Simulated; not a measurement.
# Ag2Sb2Lu3, PBEsol: a self-consistent calculation at fixed positions

Program: an electronic-structure code (development build), plane waves with its own PAW datasets. The cell is a crystal's, with a point defect. It was generated, and needn't be a real material.

## Input

Lengths are in Å, energies in eV and positions fractional. Keys for the starting density, mixing and convergence are left out.

```yaml
crystal:
  lattice:
    - [-3.581025, 0.016698, 3.572704]
    - [3.565986, -0.006816, 3.557665]
    - [-0.023514, 7.151059, 0.009881]
  atoms:
    - { symbol: Ag, position: [0.00931, 0.513786, 0.730018] }
    - { symbol: Ag, position: [0.497007, 0.979736, 0.248458] }
    - { symbol: Sb, position: [0.040429, 0.967852, 0.008712] }
    - { symbol: Sb, position: [0.491744, 0.517246, 0.477445] }
    - { symbol: Lu, position: [0.019573, 0.515016, 0.248659] }
    - { symbol: Lu, position: [0.978973, 0.006331, 0.486554] }
    - { symbol: Lu, position: [0.50554, 0.50857, 0.991308] }
kpoints:
  mp_grid: { grid: [4, 4, 3], shift: [0.0, 0.5, 0.5] }
magnetization:
  spin_polarized: false
scf:
  occupations: { method: gaussian, width: 0.0214 }
  lower_state_search: "off"
hamiltonian:
  pseudopotentials: { kind: paw }
  xc: pbesol
basis:
  ecutwfc: 420
```

## Result

- Free energy: -71695.5137 eV per cell, -10242.2162 eV per atom (its zero depends on the PAW datasets)
- Energy extrapolated to zero smearing: -71695.5125 eV per cell
- Valence electrons: 143
- k-points at the start of the run: 24
- Spin: not polarised

Electrons near each atom are the smooth valence density's integral over a sphere (radii in Å: Ag 1.40, Sb 1.40, Lu 1.40). The spheres may overlap, only waves up to 11 Å⁻¹ are summed, and the values aren't ionic charges.

| Atom | Electrons |
|---|---|
| Ag 1 | 18.06 |
| Ag 2 | 18.12 |
| Sb 3 | 13.11 |
| Sb 4 | 13.11 |
| Lu 5 | 23.14 |
| Lu 6 | 22.85 |
| Lu 7 | 22.80 |

Long-wave Fourier components of the smooth valence density, as its integral over the cell times exp(-iG·r), in electrons:

| h k l | d, Å | Re | Im |
|---|---|---|---|
| 0 0 1 | 7.151 | -1.67 | -26.5 |
| 1 0 0 | 5.058 | 20.8 | -4.03 |
| 0 1 0 | 5.037 | -21.6 | 9.55 |
| 1 0 1 | 4.143 | -21.8 | 4.38 |
| 0 1 -1 | 4.123 | -18.8 | 14.6 |
| 1 0 -1 | 4.117 | -17.9 | -12.5 |
| 0 1 1 | 4.113 | -13.4 | -9.03 |
| 0 0 2 | 3.575 | 10.3 | 2.82 |
| 1 -1 0 | 3.573 | 9.29 | 2.41 |
| 1 1 0 | 3.565 | 11.2 | 3.04 |
| 1 -1 1 | 3.205 | 3.45 | 7.30 |
| 1 1 1 | 3.194 | 1.74 | 11.6 |
| 1 -1 -1 | 3.188 | -1.63 | -23.6 |
| 1 1 -1 | 3.187 | 1.25 | -18.4 |

This state isn't known to be the ground state.
